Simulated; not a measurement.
# Hf2MnCl6, a composed functional: a self-consistent calculation at fixed positions

Program: an electronic-structure code (development build), plane waves with its own PAW datasets. The cell is a known structure type with other elements put in, at an estimated volume. It was generated, and needn't be a real material.

## Input

Lengths are in Å, energies in eV and positions fractional. Keys for the starting density, mixing and convergence are left out.

```yaml
crystal:
  lattice:
    - [0.0, 4.60929862, 4.60929862]
    - [4.60929862, 0.0, 4.60929862]
    - [4.60929862, 4.60929862, 0.0]
  atoms:
    - { symbol: Hf, position: [0.25, 0.25, 0.25] }
    - { symbol: Hf, position: [0.75, 0.75, 0.75] }
    - { symbol: Mn, position: [0.0, 0.0, 0.0] }
    - { symbol: Cl, position: [0.755, 0.245, 0.245] }
    - { symbol: Cl, position: [0.245, 0.755, 0.245] }
    - { symbol: Cl, position: [0.245, 0.755, 0.755] }
    - { symbol: Cl, position: [0.755, 0.245, 0.755] }
    - { symbol: Cl, position: [0.245, 0.245, 0.755] }
    - { symbol: Cl, position: [0.755, 0.755, 0.245] }
kpoints:
  mp_grid: { grid: [4, 4, 4], shift: [0.0, 0.0, 0.0] }
magnetization:
  spin_polarized: false
scf:
  occupations: { method: fermi_dirac, width: 0.0327 }
  lower_state_search: "off"
hamiltonian:
  pseudopotentials: { kind: paw }
  xc: { exchange: r2scan, correlation: pbe }
basis:
  ecutwfc: 500
```

## Result

- Free energy: -41869.4476 eV per cell, -4652.1608 eV per atom (its zero depends on the PAW datasets)
- Energy extrapolated to zero smearing: -41869.4245 eV per cell
- Valence electrons: 109
- k-points at the start of the run: 8
- Spin: not polarised

Electrons near each atom are the smooth valence density's integral over a sphere (radii in Å: Hf 1.40, Mn 1.40, Cl 1.28). The spheres may overlap, only waves up to 11 Å⁻¹ are summed, and the values aren't ionic charges.

| Atom | Electrons |
|---|---|
| Hf 1 | 23.39 |
| Hf 2 | 23.39 |
| Mn 3 | 15.14 |
| Cl 4 | 6.28 |
| Cl 5 | 6.28 |
| Cl 6 | 6.28 |
| Cl 7 | 6.28 |
| Cl 8 | 6.28 |
| Cl 9 | 6.28 |

Long-wave Fourier components of the smooth valence density, as its integral over the cell times exp(-iG·r), in electrons:

| h k l | d, Å | Re | Im |
|---|---|---|---|
| 0 0 1 | 5.322 | 14.2 | 0.00 |
| 0 1 0 | 5.322 | 14.2 | 0.00 |
| 1 0 0 | 5.322 | 14.2 | 0.00 |
| 1 1 1 | 5.322 | 14.2 | 0.00 |
| 0 1 1 | 4.609 | -19.0 | 0.00 |
| 1 0 1 | 4.609 | -19.0 | 0.00 |
| 1 1 0 | 4.609 | -19.0 | 0.00 |
| 0 1 -1 | 3.259 | 39.3 | 0.00 |
| 1 0 -1 | 3.259 | 39.3 | 0.00 |
| 1 1 2 | 3.259 | 39.3 | 0.00 |
| 1 2 1 | 3.259 | 39.3 | 0.00 |
| 1 -1 0 | 3.259 | 39.3 | 0.00 |
| 2 1 1 | 3.259 | 39.3 | 0.00 |
| 1 1 -1 | 2.780 | 9.77 | 0.00 |

This state isn't known to be the ground state.
